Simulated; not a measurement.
# N3Cs, r2SCAN: a self-consistent calculation at fixed positions

Program: an electronic-structure code (development build), plane waves with its own PAW datasets. The cell is a crystal's, with a point defect. It was generated, and needn't be a real material.

## Input

Lengths are in Å, energies in eV and positions fractional. Keys for the starting density, mixing and convergence are left out.

```yaml
crystal:
  lattice:
    - [-0.003875, -2.300387, 3.682506]
    - [1.401586, -1.755452, -3.659435]
    - [6.40134, 0.014744, 0.002321]
  atoms:
    - { symbol: "N", position: [0.557606, 0.137071, 0.305171] }
    - { symbol: "N", position: [0.382219, 0.746819, 0.761591] }
    - { symbol: Cs, position: [0.998873, 0.984707, 0.991489] }
    - { symbol: "N", position: [0.490572, 0.022691, 0.490259] }
kpoints:
  mp_grid: { grid: [5, 5, 3], shift: [0.0, 0.5, 0.0] }
magnetization:
  spin_polarized: false
scf:
  occupations: { method: cold, width: 0.2434 }
  lower_state_search: "off"
hamiltonian:
  pseudopotentials: { kind: paw }
  xc: r2scan
basis:
  ecutwfc: 500
```

## Result

- Free energy: -6837.3666 eV per cell, -1709.3417 eV per atom (its zero depends on the PAW datasets)
- Energy extrapolated to zero smearing: -6837.3666 eV per cell
- Valence electrons: 24
- k-points at the start of the run: 38
- Spin: not polarised

Electrons near each atom are the smooth valence density's integral over a sphere (radii in Å: N 1.02, Cs 1.40). The spheres may overlap, only waves up to 11 Å⁻¹ are summed, and the values aren't ionic charges.

| Atom | Electrons |
|---|---|
| N 1 | 5.66 |
| N 2 | 4.53 |
| Cs 3 | 6.74 |
| N 4 | 5.64 |

Long-wave Fourier components of the smooth valence density, as its integral over the cell times exp(-iG·r), in electrons:

| h k l | d, Å | Re | Im |
|---|---|---|---|
| 0 0 1 | 5.931 | 1.01 | 0.61 |
| 1 -1 0 | 3.670 | -5.27 | -0.06 |
| 1 0 0 | 3.668 | -5.81 | -1.38 |
| 0 1 1 | 3.617 | -6.83 | -0.28 |
| 1 -1 -1 | 3.449 | 12.6 | 0.15 |
| 1 0 1 | 3.443 | 12.0 | 0.52 |
| 0 1 0 | 3.431 | 9.54 | 0.87 |
| 0 0 2 | 2.966 | -0.05 | 3.14 |
| 1 0 -1 | 2.874 | 3.29 | -1.08 |
| 1 -1 1 | 2.872 | 2.43 | 1.83 |
| 0 1 2 | 2.831 | 5.09 | 0.51 |
| 0 1 -1 | 2.579 | 3.92 | 3.53 |
| 1 -1 -2 | 2.575 | 2.59 | 0.30 |
| 1 0 2 | 2.571 | 3.24 | -1.22 |

This state isn't known to be the ground state.
